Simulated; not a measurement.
# IrBa, PBE: a self-consistent calculation at fixed positions

Program: an electronic-structure code (development build), plane waves with its own PAW datasets. The cell is a known structure type with other elements put in, then strained and with its atoms displaced. It was generated, and needn't be a real material.

## Input

Lengths are in Å, energies in eV and positions fractional. Keys for the starting density, mixing and convergence are left out.

```yaml
crystal:
  lattice:
    - [3.569743, 0.017845, -0.001093]
    - [0.017845, 3.667965, -0.054186]
    - [-0.001093, -0.054186, 3.622346]
  atoms:
    - { symbol: Ir, position: [0.492738, 0.630774, 0.476862] }
    - { symbol: Ba, position: [0.002394, 0.010915, 0.949226] }
kpoints:
  mp_grid: { grid: [5, 5, 5], shift: [0.0, 0.5, 0.5] }
magnetization:
  spin_polarized: false
scf:
  occupations: { method: fermi_dirac }
  lower_state_search: "off"
hamiltonian:
  pseudopotentials: { kind: paw }
  xc: pbe
basis:
  ecutwfc: 420
```

## Result

- Free energy: -17883.4526 eV per cell, -8941.7263 eV per atom (its zero depends on the PAW datasets)
- Energy extrapolated to zero smearing: -17883.4150 eV per cell
- Valence electrons: 27
- k-points at the start of the run: 63
- Spin: not polarised

Electrons near each atom are the smooth valence density's integral over a sphere (radii in Å: Ir 1.40, Ba 1.40). The spheres may overlap, only waves up to 11 Å⁻¹ are summed, and the values aren't ionic charges.

| Atom | Electrons |
|---|---|
| Ir 1 | 15.90 |
| Ba 2 | 7.64 |

Long-wave Fourier components of the smooth valence density, as its integral over the cell times exp(-iG·r), in electrons:

| h k l | d, Å | Re | Im |
|---|---|---|---|
| 0 1 0 | 3.667 | -3.33 | 8.37 |
| 0 0 1 | 3.621 | -7.21 | -0.24 |
| 1 0 0 | 3.570 | -7.04 | -0.60 |
| 0 1 -1 | 2.616 | 7.22 | -8.06 |
| 1 1 0 | 2.570 | 8.39 | -6.12 |
| 1 -1 0 | 2.545 | 7.68 | 6.48 |
| 1 0 -1 | 2.543 | 10.4 | -1.57 |
| 1 0 1 | 2.542 | 10.4 | 2.26 |
| 0 1 1 | 2.539 | 8.69 | -4.64 |
| 1 1 -1 | 2.117 | -2.63 | 4.52 |
| 1 -1 1 | 2.103 | -2.13 | -4.83 |
| 1 1 1 | 2.075 | -3.75 | 3.87 |
| 1 -1 -1 | 2.063 | -3.38 | -4.29 |
| 0 2 0 | 1.833 | 0.11 | -4.87 |

This state isn't known to be the ground state.
